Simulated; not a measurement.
# Sn2Mg4, PBE: a self-consistent calculation at fixed positions

Program: an electronic-structure code (development build), plane waves with its own PAW datasets. The cell is disordered. It was generated, and needn't be a real material.

## Input

Lengths are in Å, energies in eV and positions fractional. Keys for the starting density, mixing and convergence are left out.

```yaml
crystal:
  lattice:
    - [6.064956, -0.33514, 0.238608]
    - [0.881782, 5.609211, -0.367328]
    - [-0.381991, -0.384598, 4.774964]
  atoms:
    - { symbol: Sn, position: [0.308884, 0.376498, 0.005512] }
    - { symbol: Sn, position: [0.623646, 0.070681, 0.391483] }
    - { symbol: Mg, position: [0.925709, 0.785317, 0.77474] }
    - { symbol: Mg, position: [0.810764, 0.321584, 0.951726] }
    - { symbol: Mg, position: [0.11499, 0.1384, 0.451301] }
    - { symbol: Mg, position: [0.421891, 0.841286, 0.838116] }
kpoints:
  mp_grid: { grid: [3, 3, 4], shift: [0.0, 0.5, 0.5] }
magnetization:
  spin_polarized: false
scf:
  occupations: { method: fermi_dirac }
  lower_state_search: "off"
hamiltonian:
  pseudopotentials: { kind: paw }
  xc: pbe
basis:
  ecutwfc: 420
```

## Result

- Free energy: -19743.2291 eV per cell, -3290.5382 eV per atom (its zero depends on the PAW datasets)
- Energy extrapolated to zero smearing: -19743.1874 eV per cell
- Valence electrons: 68
- k-points at the start of the run: 18
- Spin: not polarised

Electrons near each atom are the smooth valence density's integral over a sphere (radii in Å: Sn 1.40, Mg 1.40). The spheres may overlap, only waves up to 11 Å⁻¹ are summed, and the values aren't ionic charges.

| Atom | Electrons |
|---|---|
| Sn 1 | 12.23 |
| Sn 2 | 12.24 |
| Mg 3 | 8.83 |
| Mg 4 | 8.86 |
| Mg 5 | 8.86 |
| Mg 6 | 8.85 |

Long-wave Fourier components of the smooth valence density, as its integral over the cell times exp(-iG·r), in electrons:

| h k l | d, Å | Re | Im |
|---|---|---|---|
| 1 0 0 | 6.048 | -2.79 | -0.60 |
| 0 1 0 | 5.596 | 10.7 | -11.9 |
| 0 0 1 | 4.746 | 8.13 | 8.09 |
| 1 1 0 | 4.313 | -5.05 | 5.10 |
| 1 -1 0 | 3.929 | -2.24 | 5.77 |
| 0 1 -1 | 3.928 | -3.88 | 2.57 |
| 1 0 -1 | 3.773 | -3.39 | -8.58 |
| 1 0 1 | 3.696 | -3.49 | 0.74 |
| 1 1 -1 | 3.426 | -1.10 | -0.57 |
| 0 1 1 | 3.374 | -32.7 | -2.03 |
| 1 -1 1 | 3.176 | 2.69 | 0.58 |
| 2 0 0 | 3.024 | -2.01 | 6.71 |
| 1 1 1 | 3.000 | 6.76 | 1.83 |
| 1 -1 -1 | 2.896 | -7.35 | 1.25 |

This state isn't known to be the ground state.
